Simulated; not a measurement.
# Th4S8, revPBE: a self-consistent calculation at fixed positions

Program: an electronic-structure code (development build), plane waves with its own PAW datasets. The cell matches entry 7222862 of the Crystallography Open Database, at 1.002 times its volume per atom.

## Input

Lengths are in Å, energies in eV and positions fractional. Keys for the starting density, mixing and convergence are left out.

```yaml
crystal:
  lattice:
    - [7.271156, 0.0, 0.0]
    - [0.0, 4.275444, 0.0]
    - [0.0, 0.0, 8.619927]
  atoms:
    - { symbol: Th, position: [0.24745, 0.25, 0.11982] }
    - { symbol: Th, position: [0.25255, 0.75, 0.61982] }
    - { symbol: Th, position: [0.74745, 0.25, 0.38018] }
    - { symbol: Th, position: [0.75255, 0.75, 0.88018] }
    - { symbol: S, position: [0.8597, 0.25, 0.0698] }
    - { symbol: S, position: [0.6403, 0.75, 0.5698] }
    - { symbol: S, position: [0.3597, 0.25, 0.4302] }
    - { symbol: S, position: [0.1403, 0.75, 0.9302] }
    - { symbol: S, position: [0.9703, 0.25, 0.6662] }
    - { symbol: S, position: [0.5297, 0.75, 0.1662] }
    - { symbol: S, position: [0.4703, 0.25, 0.8338] }
    - { symbol: S, position: [0.0297, 0.75, 0.3338] }
kpoints:
  mp_grid: { grid: [3, 4, 2], shift: [0.0, 0.0, 0.5] }
magnetization:
  spin_polarized: false
scf:
  occupations: { method: fermi_dirac }
  lower_state_search: "off"
hamiltonian:
  pseudopotentials: { kind: paw }
  xc: revpbe
basis:
  ecutwfc: 420
```

## Result

- Free energy: -60246.4451 eV per cell, -5020.5371 eV per atom (its zero depends on the PAW datasets)
- Energy extrapolated to zero smearing: -60246.4447 eV per cell
- Valence electrons: 96
- k-points at the start of the run: 6
- Spin: not polarised

Electrons near each atom are the smooth valence density's integral over a sphere (radii in Å: Th 1.40, S 1.32). The spheres may overlap, only waves up to 11 Å⁻¹ are summed, and the values aren't ionic charges.

| Atom | Electrons |
|---|---|
| Th 1 | 8.49 |
| Th 2 | 8.49 |
| Th 3 | 8.49 |
| Th 4 | 8.49 |
| S 5 | 5.53 |
| S 6 | 5.53 |
| S 7 | 5.53 |
| S 8 | 5.53 |
| S 9 | 5.36 |
| S 10 | 5.36 |
| S 11 | 5.36 |
| S 12 | 5.36 |

Long-wave Fourier components of the smooth valence density, as its integral over the cell times exp(-iG·r), in electrons:

| h k l | d, Å | Re | Im |
|---|---|---|---|
| 1 0 1 | 5.558 | 1.97 | 0.00 |
| 1 0 -1 | 5.558 | 1.97 | 0.00 |
| 0 0 2 | 4.310 | 4.28 | 0.00 |
| 0 1 1 | 3.830 | -8.99 | 0.00 |
| 0 1 -1 | 3.830 | 8.99 | 0.00 |
| 1 0 2 | 3.708 | -10.8 | 0.00 |
| 1 0 -2 | 3.708 | 10.8 | 0.00 |
| 2 0 0 | 3.636 | -10.8 | 0.00 |
| 1 1 1 | 3.389 | -6.03 | 0.00 |
| 1 1 -1 | 3.389 | -6.03 | 0.00 |
| 1 -1 1 | 3.389 | 6.03 | 0.00 |
| 1 -1 -1 | 3.389 | 6.03 | 0.00 |
| 2 0 1 | 3.350 | 1.00 | 0.00 |
| 2 0 -1 | 3.350 | -1.00 | 0.00 |

This state isn't known to be the ground state.
